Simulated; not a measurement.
# Pd2CdLa2, PBE with spin-orbit coupling: a self-consistent calculation at fixed positions

Program: an electronic-structure code (development build), plane waves with its own PAW datasets. The cell is a known structure type with other elements put in, at an estimated volume. It was generated, and needn't be a real material.

## Input

Lengths are in Å, energies in eV and positions fractional. Keys for the starting density, mixing and convergence are left out.

```yaml
crystal:
  lattice:
    - [-2.25433999, 2.93440989, 4.54239927]
    - [4.50867999, 0.0, 0.0]
    - [2.25433999, 2.93440989, -4.54239927]
  atoms:
    - { symbol: Pd, position: [0.73034, 0.5, 0.73034], spin: 1, spin_axis: [0.38477, 0.50085, -0.7753] }
    - { symbol: Pd, position: [0.26966, 0.5, 0.26966], spin: 1, spin_axis: [0.38477, 0.50085, -0.7753] }
    - { symbol: Cd, position: [0.0, 0.0, 0.0] }
    - { symbol: La, position: [0.69995, 0.19995, 0.30005] }
    - { symbol: La, position: [0.30005, 0.80005, 0.69995] }
kpoints:
  mp_grid: { grid: [4, 5, 4], shift: [0.0, 0.5, 0.0] }
magnetization:
  noncollinear: true
  spin_orbit: true
scf:
  occupations: { method: fermi_dirac }
hamiltonian:
  pseudopotentials: { kind: paw_fr }
  xc: pbe
basis:
  ecutwfc: 420
```

## Result

- Free energy: -34721.2396 eV per cell, -6944.2479 eV per atom (its zero depends on the PAW datasets)
- Energy extrapolated to zero smearing: -34721.1695 eV per cell
- Valence electrons: 78
- k-points at the start of the run: 42
- Spin: spinor wavefunctions, with every site's spin moment under 0.01 μB

Electrons near each atom are the smooth valence density's integral over a sphere (radii in Å: Pd 1.40, Cd 1.40, La 1.40). The spheres may overlap, only waves up to 11 Å⁻¹ are summed, and the values aren't ionic charges.

| Atom | Electrons |
|---|---|
| Pd 1 | 17.33 |
| Pd 2 | 17.33 |
| Cd 3 | 18.90 |
| La 4 | 8.21 |
| La 5 | 8.21 |

Long-wave Fourier components of the smooth valence density, as the integral over the cell of the density times exp(-iG·r), in electrons:

| h k l | d, Å | Re | Im |
|---|---|---|---|
| 0 0 1 | 4.930 | 8.79 | 0.00 |
| 1 0 0 | 4.930 | 8.79 | 0.00 |
| 1 0 -1 | 4.542 | 35.3 | 0.00 |
| 0 1 0 | 4.039 | -8.56 | 0.00 |
| 1 -1 -1 | 4.039 | -8.57 | 0.00 |
| 0 1 1 | 3.575 | 7.88 | 0.00 |
| 1 -1 0 | 3.575 | 7.88 | 0.00 |
| 1 0 1 | 2.934 | -1.25 | 0.00 |
| 0 1 -1 | 2.809 | 21.3 | 0.00 |
| 1 1 0 | 2.809 | 21.3 | 0.00 |
| 1 -1 -2 | 2.809 | 21.3 | 0.00 |
| 2 -1 -1 | 2.809 | 21.3 | 0.00 |
| 1 0 -2 | 2.691 | 15.1 | 0.00 |
| 2 0 -1 | 2.691 | 15.1 | 0.00 |

This state isn't known to be the ground state.
